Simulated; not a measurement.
# YP, PBEsol: a self-consistent calculation at fixed positions

Program: an electronic-structure code (development build), plane waves with its own PAW datasets. The cell matches entry 1538593 of the Crystallography Open Database, at 1.026 times its volume per atom.

## Input

Lengths are in Å, energies in eV and positions fractional. Keys for the starting density, mixing and convergence are left out.

```yaml
crystal:
  lattice:
    - [0.0, 2.849894, 2.849894]
    - [2.849894, 0.0, 2.849894]
    - [2.849894, 2.849894, 0.0]
  atoms:
    - { symbol: "Y", position: [0.5, 0.5, 0.5] }
    - { symbol: P, position: [0.0, 0.0, 0.0] }
kpoints:
  mp_grid: { grid: [6, 6, 6], shift: [0.0, 0.0, 0.0] }
magnetization:
  spin_polarized: false
scf:
  occupations: { method: fermi_dirac }
  lower_state_search: "off"
hamiltonian:
  pseudopotentials: { kind: paw }
  xc: pbesol
basis:
  ecutwfc: 420
```

## Result

- Free energy: -4538.4534 eV per cell, -2269.2267 eV per atom (its zero depends on the PAW datasets)
- Energy extrapolated to zero smearing: -4538.4484 eV per cell
- Valence electrons: 16
- k-points at the start of the run: 16
- Spin: not polarised

Electrons near each atom are the smooth valence density's integral over a sphere (radii in Å: Y 1.40, P 1.39). The spheres may overlap, only waves up to 11 Å⁻¹ are summed, and the values aren't ionic charges.

| Atom | Electrons |
|---|---|
| Y 1 | 8.86 |
| P 2 | 4.58 |

Long-wave Fourier components of the smooth valence density, as the integral over the cell of the density times exp(-iG·r), in electrons:

| h k l | d, Å | Re | Im |
|---|---|---|---|
| 0 0 1 | 3.291 | -3.56 | 0.00 |
| 0 1 0 | 3.291 | -3.56 | 0.00 |
| 1 0 0 | 3.291 | -3.56 | 0.00 |
| 1 1 1 | 3.291 | -3.56 | 0.00 |
| 0 1 1 | 2.850 | 6.52 | 0.00 |
| 1 0 1 | 2.850 | 6.52 | 0.00 |
| 1 1 0 | 2.850 | 6.52 | 0.00 |
| 0 1 -1 | 2.015 | 3.18 | 0.00 |
| 1 0 -1 | 2.015 | 3.18 | 0.00 |
| 1 1 2 | 2.015 | 3.18 | 0.00 |
| 1 2 1 | 2.015 | 3.18 | 0.00 |
| 1 -1 0 | 2.015 | 3.18 | 0.00 |
| 2 1 1 | 2.015 | 3.18 | 0.00 |
| 0 1 2 | 1.719 | -2.07 | 0.00 |

This state isn't known to be the ground state.
